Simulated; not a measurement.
# Sb4Pt4Se4, r2SCAN: a self-consistent calculation at fixed positions

Program: an electronic-structure code (development build), plane waves with its own PAW datasets. The cell is a crystal's, with a point defect. It was generated, and needn't be a real material. It carries a charge of -1 e.

## Input

Lengths are in Å, energies in eV and positions fractional. Keys for the starting density, mixing and convergence are left out.

```yaml
crystal:
  lattice:
    - [6.1398, -0.013452, -0.122452]
    - [-0.01358, 6.274976, 0.157478]
    - [-0.121983, 0.155403, 6.280051]
  atoms:
    - { symbol: Sb, position: [0.390521, 0.163388, 0.669212] }
    - { symbol: Sb, position: [0.629329, 0.779208, 0.154821] }
    - { symbol: Sb, position: [0.139659, 0.093381, 0.130216] }
    - { symbol: Pt, position: [0.912322, 0.846825, 0.621536] }
    - { symbol: Pt, position: [0.00797, 0.775574, 0.028299] }
    - { symbol: Pt, position: [0.031735, 0.281889, 0.509302] }
    - { symbol: Sb, position: [0.453386, 0.780846, 0.433159] }
    - { symbol: Pt, position: [0.487333, 0.309157, 0.985497] }
    - { symbol: Se, position: [0.615411, 0.376664, 0.392448] }
    - { symbol: Se, position: [0.356714, 0.633747, 0.830566] }
    - { symbol: Se, position: [0.857721, 0.385461, 0.859724] }
    - { symbol: Se, position: [0.128543, 0.636251, 0.328485] }
kpoints:
  mp_grid: { grid: [3, 3, 3], shift: [0.5, 0.5, 0.5] }
magnetization:
  spin_polarized: false
scf:
  occupations: { method: fermi_dirac }
  lower_state_search: "off"
hamiltonian:
  pseudopotentials: { kind: paw }
  xc: r2scan
total_charge: -1
basis:
  ecutwfc: 500
```

## Result

- Free energy: -98031.7200 eV per cell, -8169.3100 eV per atom (its zero depends on the PAW datasets)
- Energy extrapolated to zero smearing: -98031.6335 eV per cell
- Valence electrons: 197
- k-points at the start of the run: 14
- Spin: not polarised

Electrons near each atom are the smooth valence density's integral over a sphere (radii in Å: Sb 1.40, Pt 1.40, Se 1.40). The spheres may overlap, only waves up to 11 Å⁻¹ are summed, and the values aren't ionic charges.

| Atom | Electrons |
|---|---|
| Sb 1 | 13.56 |
| Sb 2 | 13.79 |
| Sb 3 | 13.43 |
| Pt 4 | 16.93 |
| Pt 5 | 17.74 |
| Pt 6 | 17.15 |
| Sb 7 | 13.97 |
| Pt 8 | 17.47 |
| Se 9 | 15.22 |
| Se 10 | 15.28 |
| Se 11 | 15.10 |
| Se 12 | 15.87 |

Long-wave Fourier components of the smooth valence density, as the integral over the cell of the density times exp(-iG·r), in electrons:

| h k l | d, Å | Re | Im |
|---|---|---|---|
| 0 0 1 | 6.271 | 0.17 | -1.42 |
| 0 1 0 | 6.269 | -15.1 | 7.54 |
| 1 0 0 | 6.136 | 5.44 | -10.2 |
| 0 1 1 | 4.548 | 13.0 | 2.67 |
| 1 0 -1 | 4.474 | -1.87 | -0.72 |
| 1 -1 0 | 4.392 | 7.26 | -16.4 |
| 1 1 0 | 4.379 | 12.3 | 4.81 |
| 0 1 -1 | 4.327 | -17.3 | 5.83 |
| 1 0 1 | 4.302 | -4.67 | 0.73 |
| 1 -1 -1 | 3.708 | 6.74 | -18.0 |
| 1 1 1 | 3.602 | 0.11 | 10.7 |
| 1 1 -1 | 3.579 | 12.7 | 10.7 |
| 1 -1 1 | 3.495 | 10.0 | -19.9 |
| 0 0 2 | 3.135 | 19.0 | 7.50 |

This state isn't known to be the ground state.
